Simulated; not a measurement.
# CdZn, a composed functional: a self-consistent calculation at fixed positions

Program: an electronic-structure code (development build), plane waves with its own PAW datasets. The cell is a known structure type with other elements put in, at an estimated volume. It was generated, and needn't be a real material.

## Input

Lengths are in Å, energies in eV and positions fractional. Keys for the starting density, mixing and convergence are left out.

```yaml
crystal:
  lattice:
    - [3.353359, 0.0, 0.0]
    - [0.0, 3.353359, 0.0]
    - [0.0, 0.0, 3.353359]
  atoms:
    - { symbol: Cd, position: [0.5, 0.5, 0.5] }
    - { symbol: Zn, position: [0.0, 0.0, 0.0] }
kpoints:
  mp_grid: { grid: [3, 3, 3], shift: [0, 0, 0] }
magnetization:
  spin_polarized: false
scf:
  occupations: { method: cold, width: 0.0225 }
hamiltonian:
  pseudopotentials: { kind: paw }
  xc:
    exchange: hjs_pbesol
    correlation: pbesol
    exx: { coeff: 0.321, omega: 0.273 }
basis:
  ecutwfc: 420
```

## Result

The hybrid ran on the mesh above. Its free energy and density were then corrected to a 5×5×5 mesh, by adding the change that a PBEsol run showed between the two meshes.

- Free energy: -11507.7647 eV per cell, -5753.8824 eV per atom (its zero depends on the PAW datasets)
- Valence electrons: 32
- k-points at the start of the run: 4
- Spin: not polarised

Electrons near each atom are the smooth valence density's integral over a sphere (radii in Å: Cd 1.40, Zn 1.40). The spheres may overlap, only waves up to 11 Å⁻¹ are summed, and the values aren't ionic charges.

| Atom | Electrons |
|---|---|
| Cd 1 | 18.78 |
| Zn 2 | 11.12 |

Long-wave Fourier components of the smooth valence density, as its integral over the cell times exp(-iG·r), in electrons:

| h k l | d, Å | Re | Im |
|---|---|---|---|
| 0 0 1 | 3.353 | -5.48 | 0.00 |
| 0 1 0 | 3.353 | -5.48 | 0.00 |
| 1 0 0 | 3.353 | -5.48 | 0.00 |
| 0 1 1 | 2.371 | 18.4 | 0.00 |
| 0 1 -1 | 2.371 | 18.4 | 0.00 |
| 1 0 1 | 2.371 | 18.4 | 0.00 |
| 1 0 -1 | 2.371 | 18.4 | 0.00 |
| 1 1 0 | 2.371 | 18.4 | 0.00 |
| 1 -1 0 | 2.371 | 18.4 | 0.00 |
| 1 1 1 | 1.936 | -2.62 | 0.00 |
| 1 1 -1 | 1.936 | -2.62 | 0.00 |
| 1 -1 1 | 1.936 | -2.62 | 0.00 |
| 1 -1 -1 | 1.936 | -2.62 | 0.00 |
| 0 0 2 | 1.677 | 12.7 | 0.00 |

This state isn't known to be the ground state.
